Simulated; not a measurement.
# F3Cl4Sn4, a composed functional: a self-consistent calculation at fixed positions

Program: an electronic-structure code (development build), plane waves with its own PAW datasets. The cell is a crystal's, with a point defect. It was generated, and needn't be a real material.

## Input

Lengths are in Å, energies in eV and positions fractional. Keys for the starting density, mixing and convergence are left out.

```yaml
crystal:
  lattice:
    - [6.099093, -0.032591, -0.140416]
    - [-0.023223, 4.357192, -0.001763]
    - [-0.23233, -0.004095, 10.186674]
  atoms:
    - { symbol: F, position: [0.408838, 0.252001, 0.516998] }
    - { symbol: F, position: [0.899471, 0.241227, 0.978921] }
    - { symbol: F, position: [0.626267, 0.728797, 0.503479] }
    - { symbol: Cl, position: [0.407861, 0.241424, 0.853141] }
    - { symbol: Cl, position: [0.097907, 0.755592, 0.349111] }
    - { symbol: Cl, position: [0.851976, 0.283052, 0.643681] }
    - { symbol: Cl, position: [0.638082, 0.734161, 0.127503] }
    - { symbol: Sn, position: [0.215415, 0.295522, 0.101903] }
    - { symbol: Sn, position: [0.272538, 0.771301, 0.571212] }
    - { symbol: Sn, position: [0.748903, 0.249698, 0.424778] }
    - { symbol: Sn, position: [0.789868, 0.746974, 0.916946] }
kpoints:
  mp_grid: { grid: [3, 4, 2], shift: [0.0, 0.0, 0.0] }
magnetization:
  spin_polarized: false
scf:
  occupations: { method: fermi_dirac, width: 0.0158 }
  lower_state_search: "off"
hamiltonian:
  pseudopotentials: { kind: paw }
  xc: { exchange: { slater: 0.28, rpbe: 0.72 }, correlation: lyp }
total_charge: -2
basis:
  ecutwfc: 420
```

## Result

- Free energy: -30558.7256 eV per cell, -2778.0660 eV per atom (its zero depends on the PAW datasets)
- Energy extrapolated to zero smearing: -30558.7220 eV per cell
- Valence electrons: 107
- k-points at the start of the run: 14
- Spin: not polarised

Electrons near each atom are the smooth valence density's integral over a sphere (radii in Å: F 0.96, Cl 1.28, Sn 1.40). The spheres may overlap, only waves up to 11 Å⁻¹ are summed, and the values aren't ionic charges.

| Atom | Electrons |
|---|---|
| F 1 | 6.71 |
| F 2 | 6.71 |
| F 3 | 6.70 |
| Cl 4 | 6.21 |
| Cl 5 | 6.27 |
| Cl 6 | 6.34 |
| Cl 7 | 6.30 |
| Sn 8 | 12.10 |
| Sn 9 | 12.12 |
| Sn 10 | 12.24 |
| Sn 11 | 12.19 |

Long-wave Fourier components of the smooth valence density, as its integral over the cell times exp(-iG·r), in electrons:

| h k l | d, Å | Re | Im |
|---|---|---|---|
| 0 0 1 | 10.179 | -7.70 | 0.55 |
| 1 0 0 | 6.094 | -1.56 | 7.56 |
| 1 0 -1 | 5.338 | 13.9 | 6.43 |
| 1 0 1 | 5.126 | 7.98 | 0.45 |
| 0 0 2 | 5.089 | 36.4 | -1.02 |
| 0 1 0 | 4.357 | -3.38 | -5.84 |
| 0 1 -1 | 4.007 | 1.33 | -6.11 |
| 0 1 1 | 4.004 | -5.43 | -2.60 |
| 1 0 -2 | 3.997 | 18.1 | 3.06 |
| 1 0 2 | 3.821 | -26.0 | 10.4 |
| 1 -1 0 | 3.562 | 2.70 | 2.35 |
| 1 1 0 | 3.526 | -3.18 | -3.17 |
| 0 0 3 | 3.393 | -11.5 | 4.01 |
| 1 -1 -1 | 3.390 | 22.0 | 9.71 |

This state isn't known to be the ground state.
